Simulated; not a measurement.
# Co2Ge2La2, r2SCAN: a self-consistent calculation at fixed positions

Program: an electronic-structure code (development build), plane waves with its own PAW datasets. The cell is a known structure type with other elements put in, at an estimated volume. It was generated, and needn't be a real material.

## Input

Lengths are in Å, energies in eV and positions fractional. Keys for the starting density, mixing and convergence are left out.

```yaml
crystal:
  lattice:
    - [4.15083, 0.0, 0.0]
    - [0.0, 4.15083, 0.0]
    - [0.0, 0.0, 6.859024]
  atoms:
    - { symbol: Co, position: [0.0, 0.0, 0.0] }
    - { symbol: Co, position: [0.5, 0.5, 0.0] }
    - { symbol: Ge, position: [0.0, 0.5, 0.83] }
    - { symbol: Ge, position: [0.5, 0.0, 0.17] }
    - { symbol: La, position: [0.0, 0.5, 0.33] }
    - { symbol: La, position: [0.5, 0.0, 0.67] }
kpoints:
  mp_grid: { grid: [4, 4, 3], shift: [0.5, 0.5, 0.0] }
magnetization:
  spin_polarized: false
scf:
  occupations: { method: fermi_dirac }
  lower_state_search: "off"
hamiltonian:
  pseudopotentials: { kind: paw }
  xc: r2scan
basis:
  ecutwfc: 500
```

## Result

- Free energy: -31401.4069 eV per cell, -5233.5678 eV per atom (its zero depends on the PAW datasets)
- Energy extrapolated to zero smearing: -31401.3218 eV per cell
- Valence electrons: 84
- k-points at the start of the run: 6
- Spin: not polarised

Electrons near each atom are the smooth valence density's integral over a sphere (radii in Å: Co 1.39, Ge 1.40, La 1.40). The spheres may overlap, only waves up to 11 Å⁻¹ are summed, and the values aren't ionic charges.

| Atom | Electrons |
|---|---|
| Co 1 | 16.92 |
| Co 2 | 16.92 |
| Ge 3 | 13.31 |
| Ge 4 | 13.31 |
| La 5 | 8.34 |
| La 6 | 8.34 |

Long-wave Fourier components of the smooth valence density, as its integral over the cell times exp(-iG·r), in electrons:

| h k l | d, Å | Re | Im |
|---|---|---|---|
| 0 0 1 | 6.859 | 36.0 | 0.00 |
| 0 1 1 | 3.551 | 0.00 | -9.59 |
| 0 1 -1 | 3.551 | 0.00 | 9.59 |
| 1 0 1 | 3.551 | 0.00 | 9.59 |
| 1 0 -1 | 3.551 | 0.00 | -9.59 |
| 0 0 2 | 3.429 | 10.1 | 0.00 |
| 1 1 0 | 2.935 | -1.78 | 0.00 |
| 1 -1 0 | 2.935 | -1.78 | 0.00 |
| 1 1 1 | 2.698 | 18.3 | 0.00 |
| 1 1 -1 | 2.698 | 18.3 | 0.00 |
| 1 -1 1 | 2.698 | 18.3 | 0.00 |
| 1 -1 -1 | 2.698 | 18.3 | 0.00 |
| 0 1 2 | 2.644 | 0.00 | -20.3 |
| 0 1 -2 | 2.644 | 0.00 | 20.3 |

This state isn't known to be the ground state.
